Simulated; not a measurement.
# SrAgCs2Br6, PBE: a self-consistent calculation at fixed positions

Program: an electronic-structure code (development build), plane waves with its own PAW datasets. The cell is a known structure type with other elements put in, at an estimated volume. It was generated, and needn't be a real material.

## Input

Lengths are in Å, energies in eV and positions fractional. Keys for the starting density, mixing and convergence are left out.

```yaml
crystal:
  lattice:
    - [0.0, 5.610278, 5.610278]
    - [5.610278, 0.0, 5.610278]
    - [5.610278, 5.610278, 0.0]
  atoms:
    - { symbol: Sr, position: [0.0, 0.0, 0.0] }
    - { symbol: Ag, position: [0.5, 0.5, 0.5] }
    - { symbol: Cs, position: [0.25, 0.25, 0.25] }
    - { symbol: Cs, position: [0.75, 0.75, 0.75] }
    - { symbol: Br, position: [0.25055, 0.74945, 0.25055] }
    - { symbol: Br, position: [0.25055, 0.74945, 0.74945] }
    - { symbol: Br, position: [0.74945, 0.25055, 0.74945] }
    - { symbol: Br, position: [0.74945, 0.25055, 0.25055] }
    - { symbol: Br, position: [0.25055, 0.25055, 0.74945] }
    - { symbol: Br, position: [0.74945, 0.74945, 0.25055] }
kpoints:
  mp_grid: { grid: [3, 3, 3], shift: [0.0, 0.0, 0.0] }
magnetization:
  spin_polarized: false
scf:
  occupations: { method: fermi_dirac, width: 0.1193 }
  lower_state_search: "off"
hamiltonian:
  pseudopotentials: { kind: paw }
  xc: pbe
total_charge: 1
basis:
  ecutwfc: 420
```

## Result

- Free energy: -39192.2929 eV per cell, -3919.2293 eV per atom (its zero depends on the PAW datasets)
- Energy extrapolated to zero smearing: -39192.1089 eV per cell
- Valence electrons: 88
- k-points at the start of the run: 4
- Spin: not polarised

Electrons near each atom are the smooth valence density's integral over a sphere (radii in Å: Sr 1.40, Ag 1.40, Cs 1.40, Br 1.40). The spheres may overlap, only waves up to 11 Å⁻¹ are summed, and the values aren't ionic charges.

| Atom | Electrons |
|---|---|
| Sr 1 | 8.18 |
| Ag 2 | 17.76 |
| Cs 3 | 6.66 |
| Cs 4 | 6.66 |
| Br 5 | 6.01 |
| Br 6 | 6.01 |
| Br 7 | 6.01 |
| Br 8 | 6.01 |
| Br 9 | 6.01 |
| Br 10 | 6.01 |

Long-wave Fourier components of the smooth valence density, as its integral over the cell times exp(-iG·r), in electrons:

| h k l | d, Å | Re | Im |
|---|---|---|---|
| 0 1 0 | 6.478 | -9.17 | 0.00 |
| 1 0 0 | 6.478 | -9.17 | 0.00 |
| 0 0 1 | 6.478 | -9.17 | 0.00 |
| 1 1 1 | 6.478 | -9.17 | 0.00 |
| 0 1 1 | 5.610 | 22.4 | 0.00 |
| 1 0 1 | 5.610 | 22.4 | 0.00 |
| 1 1 0 | 5.610 | 22.4 | 0.00 |
| 0 1 -1 | 3.967 | 21.5 | 0.00 |
| 1 0 -1 | 3.967 | 21.5 | 0.00 |
| 1 1 2 | 3.967 | 21.5 | 0.00 |
| 1 2 1 | 3.967 | 21.5 | 0.00 |
| 1 -1 0 | 3.967 | 21.5 | 0.00 |
| 2 1 1 | 3.967 | 21.5 | 0.00 |
| 0 1 2 | 3.383 | -8.27 | 0.00 |

This state isn't known to be the ground state.
